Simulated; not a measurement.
# SrHg3, LDA: a self-consistent calculation at fixed positions

Program: an electronic-structure code (development build), plane waves with its own PAW datasets. The cell is a known structure type with other elements put in, at an estimated volume. It was generated, and needn't be a real material.

## Input

Lengths are in Å, energies in eV and positions fractional. Keys for the starting density, mixing and convergence are left out.

```yaml
crystal:
  lattice:
    - [4.773979, 0.0, 0.0]
    - [0.0, 4.773979, 0.0]
    - [0.0, 0.0, 4.830709]
  atoms:
    - { symbol: Sr, position: [0.0, 0.0, 0.0] }
    - { symbol: Hg, position: [0.5, 0.5, 0.0] }
    - { symbol: Hg, position: [0.0, 0.5, 0.5] }
    - { symbol: Hg, position: [0.5, 0.0, 0.5] }
kpoints:
  mp_grid: { grid: [4, 4, 4], shift: [0.5, 0.5, 0.0] }
magnetization:
  spin_polarized: false
scf:
  occupations: { method: gaussian, width: 0.1815 }
  lower_state_search: "off"
hamiltonian:
  pseudopotentials: { kind: paw }
  xc: lda
basis:
  ecutwfc: 420
```

## Result

- Free energy: -44013.3222 eV per cell, -11003.3306 eV per atom (its zero depends on the PAW datasets)
- Energy extrapolated to zero smearing: -44013.3160 eV per cell
- Valence electrons: 70
- k-points at the start of the run: 9
- Spin: not polarised

Electrons near each atom are the smooth valence density's integral over a sphere (radii in Å: Sr 1.40, Hg 1.40). The spheres may overlap, only waves up to 11 Å⁻¹ are summed, and the values aren't ionic charges.

| Atom | Electrons |
|---|---|
| Sr 1 | 8.02 |
| Hg 2 | 18.55 |
| Hg 3 | 18.55 |
| Hg 4 | 18.55 |

Long-wave Fourier components of the smooth valence density, as its integral over the cell times exp(-iG·r), in electrons:

| h k l | d, Å | Re | Im |
|---|---|---|---|
| 0 0 1 | 4.831 | -9.51 | 0.00 |
| 0 1 0 | 4.774 | -9.50 | 0.00 |
| 1 0 0 | 4.774 | -9.50 | 0.00 |
| 0 1 1 | 3.396 | -8.49 | 0.00 |
| 0 1 -1 | 3.396 | -8.49 | 0.00 |
| 1 0 1 | 3.396 | -8.49 | 0.00 |
| 1 0 -1 | 3.396 | -8.49 | 0.00 |
| 1 1 0 | 3.376 | -8.46 | 0.00 |
| 1 -1 0 | 3.376 | -8.46 | 0.00 |
| 1 1 1 | 2.767 | 39.0 | 0.00 |
| 1 1 -1 | 2.767 | 39.0 | 0.00 |
| 1 -1 1 | 2.767 | 39.0 | 0.00 |
| 1 -1 -1 | 2.767 | 39.0 | 0.00 |
| 0 0 2 | 2.415 | 33.6 | 0.00 |

This state isn't known to be the ground state.
